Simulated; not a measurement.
# Zr, PBE: a self-consistent calculation at fixed positions

Program: an electronic-structure code (development build), plane waves with its own PAW datasets. The system is an isolated atom, molecule or cluster in a periodic box.

## Input

Lengths are in Å, energies in eV and positions fractional. Keys for the starting density, mixing and convergence are left out.

```yaml
crystal:
  lattice:
    - [8.642645, 0.0, 0.0]
    - [0.0, 8.642645, 0.0]
    - [0.0, 0.0, 8.642645]
  atoms:
    - { symbol: Zr, position: [0.5, 0.5, 0.5], spin: 2.0 }
kpoints:
  mp_grid: { grid: [1, 1, 1], shift: [0.0, 0.0, 0.0] }
magnetization:
  spin_polarized: true
scf:
  occupations: { method: fermi_dirac }
hamiltonian:
  pseudopotentials: { kind: paw }
  xc: pbe
basis:
  ecutwfc: 420
```

## Result

- Free energy: -4177.7477 eV per cell, -4177.7477 eV per atom (its zero depends on the PAW datasets)
- Energy extrapolated to zero smearing: -4177.6610 eV per cell
- Valence electrons: 12
- k-points at the start of the run: 1 (the crystal's symmetry wasn't imposed)
- Spin: collinear
- Total spin moment of the cell: about 3.4 μB

Electrons near each atom are the smooth valence density's integral over a sphere (radii in Å: Zr 1.40). The spheres may overlap, only waves up to 11 Å⁻¹ are summed, and the values aren't ionic charges. The spin moments are the program's own, from other spheres that don't overlap.

| Atom | Electrons | Spin moment, μB |
|---|---|---|
| Zr 1 | 9.90 | 3.41 |

Long-wave Fourier components of the smooth valence density, as its integral over the cell times exp(-iG·r), in electrons:

| h k l | d, Å | Re | Im |
|---|---|---|---|
| 0 0 1 | 8.643 | -10.7 | 0.00 |
| 0 1 0 | 8.643 | -10.7 | 0.00 |
| 1 0 0 | 8.643 | -10.7 | 0.00 |
| 0 1 1 | 6.111 | 9.69 | 0.00 |
| 0 1 -1 | 6.111 | 9.71 | 0.00 |
| 1 0 1 | 6.111 | 9.69 | 0.00 |
| 1 0 -1 | 6.111 | 9.71 | 0.00 |
| 1 1 0 | 6.111 | 9.69 | 0.00 |
| 1 -1 0 | 6.111 | 9.71 | 0.00 |
| 1 1 1 | 4.990 | -8.90 | 0.00 |
| 1 1 -1 | 4.990 | -8.84 | 0.00 |
| 1 -1 1 | 4.990 | -8.84 | 0.00 |
| 1 -1 -1 | 4.990 | -8.84 | 0.00 |
| 0 0 2 | 4.321 | 8.22 | 0.00 |

This state isn't known to be the ground state.
